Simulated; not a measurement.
# Th3N4, PBEsol: a self-consistent calculation at fixed positions

Program: an electronic-structure code (development build), plane waves with its own PAW datasets. The cell is a known structure type with other elements put in, at an estimated volume, with no exact symmetry. It was generated, and needn't be a real material.

## Input

Lengths are in Å, energies in eV and positions fractional. Keys for the starting density, mixing and convergence are left out.

```yaml
crystal:
  lattice:
    - [0.83889024, -1.78261271, -3.35846296]
    - [0.03280065, 2.02727633, -3.39372268]
    - [9.02756469, 1.8609122, 3.31240295]
  atoms:
    - { symbol: Th, position: [0.23962, 0.201884, 0.667588] }
    - { symbol: Th, position: [0.782577, 0.806717, 0.333496] }
    - { symbol: "N", position: [0.127933, 0.159284, 0.412598] }
    - { symbol: "N", position: [0.86084, 0.866441, 0.589354] }
    - { symbol: Th, position: [0.008113, 0.982209, 0.997495] }
    - { symbol: "N", position: [0.389929, 0.393359, 0.171775] }
    - { symbol: "N", position: [0.601589, 0.63143, 0.827653] }
kpoints:
  mp_grid: { grid: [5, 5, 2], shift: [0.0, 0.0, 0.5] }
magnetization:
  spin_polarized: false
scf:
  occupations: { method: fermi_dirac, width: 0.038 }
  lower_state_search: "off"
hamiltonian:
  pseudopotentials: { kind: paw }
  xc: pbesol
basis:
  ecutwfc: 420
```

## Result

- Free energy: -40691.8709 eV per cell, -5813.1244 eV per atom (its zero depends on the PAW datasets)
- Energy extrapolated to zero smearing: -40691.8631 eV per cell
- Valence electrons: 56
- k-points at the start of the run: 25
- Spin: not polarised

Electrons near each atom are the smooth valence density's integral over a sphere (radii in Å: Th 1.40, N 1.02). The spheres may overlap, only waves up to 11 Å⁻¹ are summed, and the values aren't ionic charges.

| Atom | Electrons |
|---|---|
| Th 1 | 8.68 |
| Th 2 | 8.66 |
| N 3 | 4.87 |
| N 4 | 4.88 |
| Th 5 | 8.40 |
| N 6 | 4.61 |
| N 7 | 4.63 |

Long-wave Fourier components of the smooth valence density, as its integral over the cell times exp(-iG·r), in electrons:

| h k l | d, Å | Re | Im |
|---|---|---|---|
| 0 0 1 | 9.575 | -3.79 | 0.26 |
| 0 0 2 | 4.787 | -1.13 | 0.21 |
| 0 1 0 | 3.385 | 6.97 | 0.51 |
| 1 1 -1 | 3.373 | 4.43 | 0.29 |
| 1 0 0 | 3.338 | 5.08 | -0.31 |
| 1 1 0 | 3.330 | -4.06 | 1.10 |
| 0 1 -1 | 3.309 | -3.45 | 0.56 |
| 1 0 -1 | 3.256 | -4.01 | 0.24 |
| 0 0 3 | 3.192 | 6.57 | 0.06 |
| 0 1 1 | 3.086 | -4.06 | 1.47 |
| 1 0 1 | 3.057 | -3.02 | -1.01 |
| 1 1 -2 | 3.051 | -2.65 | 0.09 |
| 1 1 1 | 2.958 | 13.9 | -0.55 |
| 0 1 -2 | 2.921 | 11.9 | -0.14 |

This state isn't known to be the ground state.
